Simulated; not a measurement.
# Ba4Cl4H4, r2SCAN: a self-consistent calculation at fixed positions

Program: an electronic-structure code (development build), plane waves with its own PAW datasets. The cell is a crystal's, with a point defect. It was generated, and needn't be a real material.

## Input

Lengths are in Å, energies in eV and positions fractional. Keys for the starting density, mixing and convergence are left out.

```yaml
crystal:
  lattice:
    - [8.640948, 0.07823, 0.134527]
    - [0.039115, 4.330107, 0.007904]
    - [0.1108, 0.01302, 7.341495]
  atoms:
    - { symbol: Ba, position: [0.139406, 0.238833, 0.644333] }
    - { symbol: Cl, position: [0.626764, 0.227225, 0.664685] }
    - { symbol: Cl, position: [0.385881, 0.744674, 0.370279] }
    - { symbol: Cl, position: [0.875677, 0.712952, 0.347364] }
    - { symbol: Cl, position: [0.110423, 0.297676, 0.225199] }
    - { symbol: Ba, position: [0.629861, 0.2721, 0.225253] }
    - { symbol: Ba, position: [0.366697, 0.779138, 0.780277] }
    - { symbol: Ba, position: [0.876285, 0.73897, 0.787789] }
    - { symbol: H, position: [0.365947, 0.270627, 0.988448] }
    - { symbol: H, position: [0.881122, 0.229496, 0.983105] }
    - { symbol: H, position: [0.108559, 0.752908, 0.000338] }
    - { symbol: H, position: [0.634029, 0.754671, 0.022193] }
kpoints:
  mp_grid: { grid: [2, 4, 3], shift: [0.5, 0.0, 0.5] }
magnetization:
  spin_polarized: false
scf:
  occupations: { method: fermi_dirac }
  lower_state_search: "off"
hamiltonian:
  pseudopotentials: { kind: paw }
  xc: r2scan
basis:
  ecutwfc: 500
```

## Result

- Free energy: -28267.5727 eV per cell, -2355.6311 eV per atom (its zero depends on the PAW datasets)
- Energy extrapolated to zero smearing: -28267.5248 eV per cell
- Valence electrons: 72
- k-points at the start of the run: 12
- Spin: not polarised

Electrons near each atom are the smooth valence density's integral over a sphere (radii in Å: Ba 1.40, Cl 1.28, H 0.66). The spheres may overlap, only waves up to 11 Å⁻¹ are summed, and the values aren't ionic charges.

| Atom | Electrons |
|---|---|
| Ba 1 | 7.43 |
| Cl 2 | 6.25 |
| Cl 3 | 6.22 |
| Cl 4 | 6.21 |
| Cl 5 | 6.15 |
| Ba 6 | 7.33 |
| Ba 7 | 7.44 |
| Ba 8 | 7.41 |
| H 9 | 0.59 |
| H 10 | 0.61 |
| H 11 | 0.54 |
| H 12 | 0.64 |

Long-wave Fourier components of the smooth valence density, as the integral over the cell of the density times exp(-iG·r), in electrons:

| h k l | d, Å | Re | Im |
|---|---|---|---|
| 1 0 0 | 8.637 | 0.37 | 0.17 |
| 0 0 1 | 7.339 | -6.29 | 3.21 |
| 1 0 1 | 5.679 | 3.31 | 2.07 |
| 1 0 -1 | 5.510 | -2.23 | 1.48 |
| 0 1 0 | 4.330 | -1.78 | 0.18 |
| 2 0 0 | 4.318 | -0.34 | 0.08 |
| 1 1 0 | 3.899 | -2.09 | -0.81 |
| 1 -1 0 | 3.843 | -2.23 | -0.82 |
| 2 0 1 | 3.773 | -4.04 | -2.15 |
| 0 1 1 | 3.734 | -3.46 | 4.25 |
| 0 1 -1 | 3.724 | 3.48 | -4.35 |
| 2 0 -1 | 3.673 | 4.23 | 2.10 |
| 0 0 2 | 3.669 | -18.8 | 1.83 |
| 1 1 1 | 3.467 | 0.02 | 1.48 |

This state isn't known to be the ground state.
